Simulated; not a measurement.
# Be3Se3, r2SCAN: a self-consistent calculation at fixed positions

Program: an electronic-structure code (development build), plane waves with its own PAW datasets. The cell is a slab in vacuum. It was generated, and needn't be a real material.

## Input

Lengths are in Å, energies in eV and positions fractional. Keys for the starting density, mixing and convergence are left out.

```yaml
crystal:
  lattice:
    - [3.544647, 0.0, 0.0]
    - [1.776083, 3.109846, 0.0]
    - [0.0, 0.0, 23.92761387]
  atoms:
    - { symbol: Be, position: [0.241576, 0.094816, 0.3552381] }
    - { symbol: Be, position: [0.467368, 0.45418, 0.47836536] }
    - { symbol: Be, position: [0.732527, 0.844472, 0.60339604] }
    - { symbol: Se, position: [0.465326, 0.427911, 0.38879003] }
    - { symbol: Se, position: [0.704874, 0.894217, 0.52262816] }
    - { symbol: Se, position: [0.109557, 0.123268, 0.6447619] }
kpoints:
  mp_grid: { grid: [6, 6, 1], shift: [0.5, 0.0, 0.0] }
magnetization:
  spin_polarized: false
scf:
  occupations: { method: fermi_dirac }
  lower_state_search: "off"
hamiltonian:
  pseudopotentials: { kind: paw }
  xc: r2scan
efield:
  axis: 3
  dipole_correction: true
  amplitude: 0.269
basis:
  ecutwfc: 500
```

## Result

- Free energy: -16715.6953 eV per cell, -2785.9492 eV per atom (its zero depends on the PAW datasets)
- Energy extrapolated to zero smearing: -16715.6479 eV per cell
- Valence electrons: 54
- k-points at the start of the run: 18
- Spin: not polarised

Electrons near each atom are the smooth valence density's integral over a sphere (radii in Å: Be 1.31, Se 1.40). The spheres may overlap, only waves up to 11 Å⁻¹ are summed, and the values aren't ionic charges.

| Atom | Electrons |
|---|---|
| Be 1 | 2.07 |
| Be 2 | 2.12 |
| Be 3 | 2.42 |
| Se 4 | 15.40 |
| Se 5 | 15.38 |
| Se 6 | 15.05 |

Long-wave Fourier components of the smooth valence density, as its integral over the cell times exp(-iG·r), in electrons:

| h k l | d, Å | Re | Im |
|---|---|---|---|
| 0 0 1 | 23.928 | -42.3 | 3.96 |
| 0 0 2 | 11.964 | 15.6 | -3.68 |
| 0 0 3 | 7.976 | 8.15 | -0.48 |
| 0 0 4 | 5.982 | -15.2 | 3.31 |
| 0 0 5 | 4.785 | 5.14 | 0.44 |
| 0 0 6 | 3.988 | 11.1 | -10.7 |
| 0 0 7 | 3.418 | -21.3 | 21.1 |
| 0 1 0 | 3.110 | 6.99 | -5.80 |
| 0 1 1 | 3.084 | -4.44 | 15.6 |
| 0 1 -1 | 3.084 | -7.44 | -12.3 |
| 1 1 0 | 3.081 | 0.58 | 2.54 |
| 1 0 0 | 3.078 | -5.98 | 1.17 |
| 1 1 1 | 3.056 | 13.4 | -11.2 |
| 1 1 -1 | 3.056 | -10.1 | 0.92 |

This state isn't known to be the ground state.
